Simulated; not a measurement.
# C3Cl3H5, PBE: a self-consistent calculation at fixed positions

Program: an electronic-structure code (development build), plane waves with its own PAW datasets. The system is an isolated atom, molecule or cluster in a periodic box.

## Input

Lengths are in Å, energies in eV and positions fractional. Keys for the starting density, mixing and convergence are left out.

```yaml
crystal:
  lattice:
    - [11.080064, 0.0, 0.0]
    - [0.0, 10.719615, 0.0]
    - [0.0, 0.0, 12.44752]
  atoms:
    - { symbol: C, position: [0.503257324, 0.530869105, 0.481581929] }
    - { symbol: C, position: [0.520905982, 0.496830883, 0.59238613] }
    - { symbol: C, position: [0.556299626, 0.454032644, 0.393364907] }
    - { symbol: Cl, position: [0.354716441, 0.576358447, 0.443617942] }
    - { symbol: H, position: [0.559404799, 0.63335615, 0.468171987] }
    - { symbol: Cl, position: [0.427880543, 0.371732477, 0.612784176] }
    - { symbol: Cl, position: [0.498542066, 0.608209235, 0.684251896] }
    - { symbol: H, position: [0.618141922, 0.463285682, 0.589538955] }
    - { symbol: H, position: [0.554049102, 0.483625124, 0.315748104] }
    - { symbol: H, position: [0.645283559, 0.409587328, 0.423102325] }
    - { symbol: H, position: [0.499954981, 0.36664385, 0.399873498] }
kpoints:
  mp_grid: { grid: [1, 1, 1], shift: [0.0, 0.0, 0.0] }
magnetization:
  spin_polarized: false
scf:
  occupations: { method: fermi_dirac }
  lower_state_search: "off"
hamiltonian:
  pseudopotentials: { kind: paw }
  xc: pbe
basis:
  ecutwfc: 420
```

## Result

- Free energy: -4071.5630 eV per cell, -370.1421 eV per atom (its zero depends on the PAW datasets)
- Energy extrapolated to zero smearing: -4071.5630 eV per cell
- Valence electrons: 38
- k-points at the start of the run: 1
- Spin: not polarised

Electrons near each atom are the smooth valence density's integral over a sphere (radii in Å: C 1.06, Cl 1.28, H 0.66). The spheres may overlap, only waves up to 11 Å⁻¹ are summed, and the values aren't ionic charges.

| Atom | Electrons |
|---|---|
| C 1 | 4.56 |
| C 2 | 4.73 |
| C 3 | 4.66 |
| Cl 4 | 6.35 |
| H 5 | 0.71 |
| Cl 6 | 6.45 |
| Cl 7 | 6.48 |
| H 8 | 0.83 |
| H 9 | 0.96 |
| H 10 | 0.80 |
| H 11 | 0.84 |

Long-wave Fourier components of the smooth valence density, as its integral over the cell times exp(-iG·r), in electrons:

| h k l | d, Å | Re | Im |
|---|---|---|---|
| 0 0 1 | 12.447 | -28.0 | 5.91 |
| 1 0 0 | 11.080 | -31.9 | -4.44 |
| 0 1 0 | 10.720 | -30.8 | 1.21 |
| 1 0 1 | 8.276 | 24.1 | -2.33 |
| 1 0 -1 | 8.276 | 22.0 | 10.1 |
| 0 1 1 | 8.123 | 22.3 | -3.79 |
| 0 1 -1 | 8.123 | 23.6 | 3.41 |
| 1 1 0 | 7.704 | 26.9 | 2.30 |
| 1 -1 0 | 7.704 | 24.8 | 3.68 |
| 1 1 1 | 6.551 | -19.4 | -1.33 |
| 1 1 -1 | 6.551 | -20.7 | -4.77 |
| 1 -1 1 | 6.551 | -19.5 | 3.88 |
| 1 -1 -1 | 6.551 | -16.1 | -8.71 |
| 0 0 2 | 6.224 | 8.30 | -3.46 |

This state isn't known to be the ground state.
